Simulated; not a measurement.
# Sr2In4Ir4, PBEsol: a self-consistent calculation at fixed positions

Program: an electronic-structure code (development build), plane waves with its own PAW datasets. The cell is a known structure type with other elements put in, at an estimated volume. It was generated, and needn't be a real material.

## Input

Lengths are in Å, energies in eV and positions fractional. Keys for the starting density, mixing and convergence are left out.

```yaml
crystal:
  lattice:
    - [0.0, 5.497679, 3.523449]
    - [0.0, -5.497679, 3.523449]
    - [6.268781, 0.0, -3.523449]
  atoms:
    - { symbol: Sr, position: [0.0, 0.0, 0.0] }
    - { symbol: Sr, position: [0.75, 0.25, 0.5] }
    - { symbol: In, position: [0.323, 0.677, 0.0] }
    - { symbol: In, position: [0.677, 0.323, 0.0] }
    - { symbol: In, position: [0.427, 0.573, 0.5] }
    - { symbol: In, position: [0.073, 0.927, 0.5] }
    - { symbol: Ir, position: [0.3698, 0.3698, 0.7396] }
    - { symbol: Ir, position: [0.6302, 0.6302, 0.2604] }
    - { symbol: Ir, position: [0.3802, 0.8802, 0.7604] }
    - { symbol: Ir, position: [0.1198, 0.6198, 0.2396] }
kpoints:
  mp_grid: { grid: [4, 4, 3], shift: [0.5, 0.5, 0.0] }
magnetization:
  spin_polarized: false
scf:
  occupations: { method: fermi_dirac, width: 0.0325 }
  lower_state_search: "off"
hamiltonian:
  pseudopotentials: { kind: paw }
  xc: pbesol
basis:
  ecutwfc: 420
```

## Result

- Free energy: -76280.8281 eV per cell, -7628.0828 eV per atom (its zero depends on the PAW datasets)
- Energy extrapolated to zero smearing: -76280.8202 eV per cell
- Valence electrons: 140
- k-points at the start of the run: 16
- Spin: not polarised

Electrons near each atom are the smooth valence density's integral over a sphere (radii in Å: Sr 1.40, In 1.40, Ir 1.40). The spheres may overlap, only waves up to 11 Å⁻¹ are summed, and the values aren't ionic charges.

| Atom | Electrons |
|---|---|
| Sr 1 | 7.94 |
| Sr 2 | 7.94 |
| In 3 | 12.03 |
| In 4 | 12.03 |
| In 5 | 12.03 |
| In 6 | 12.03 |
| Ir 7 | 16.13 |
| Ir 8 | 16.13 |
| Ir 9 | 16.13 |
| Ir 10 | 16.13 |

Long-wave Fourier components of the smooth valence density, as its integral over the cell times exp(-iG·r), in electrons:

| h k l | d, Å | Re | Im |
|---|---|---|---|
| 0 1 0 | 5.363 | -21.7 | 21.7 |
| 0 1 -1 | 5.363 | -21.7 | -21.7 |
| 1 0 0 | 5.363 | -21.7 | -21.7 |
| 1 0 -1 | 5.363 | -21.7 | 21.7 |
| 1 -1 1 | 4.133 | -14.1 | 0.00 |
| 1 -1 -1 | 4.133 | -14.1 | 0.00 |
| 0 1 1 | 3.417 | 15.3 | 15.3 |
| 0 1 -2 | 3.417 | 15.3 | -15.3 |
| 1 0 1 | 3.417 | 15.3 | -15.3 |
| 1 0 -2 | 3.417 | 15.3 | 15.3 |
| 1 -2 0 | 3.147 | 5.94 | -5.94 |
| 1 -2 1 | 3.147 | 5.94 | 5.94 |
| 2 -1 0 | 3.147 | 5.94 | -5.94 |
| 2 -1 -1 | 3.147 | 5.94 | 5.94 |

This state isn't known to be the ground state.
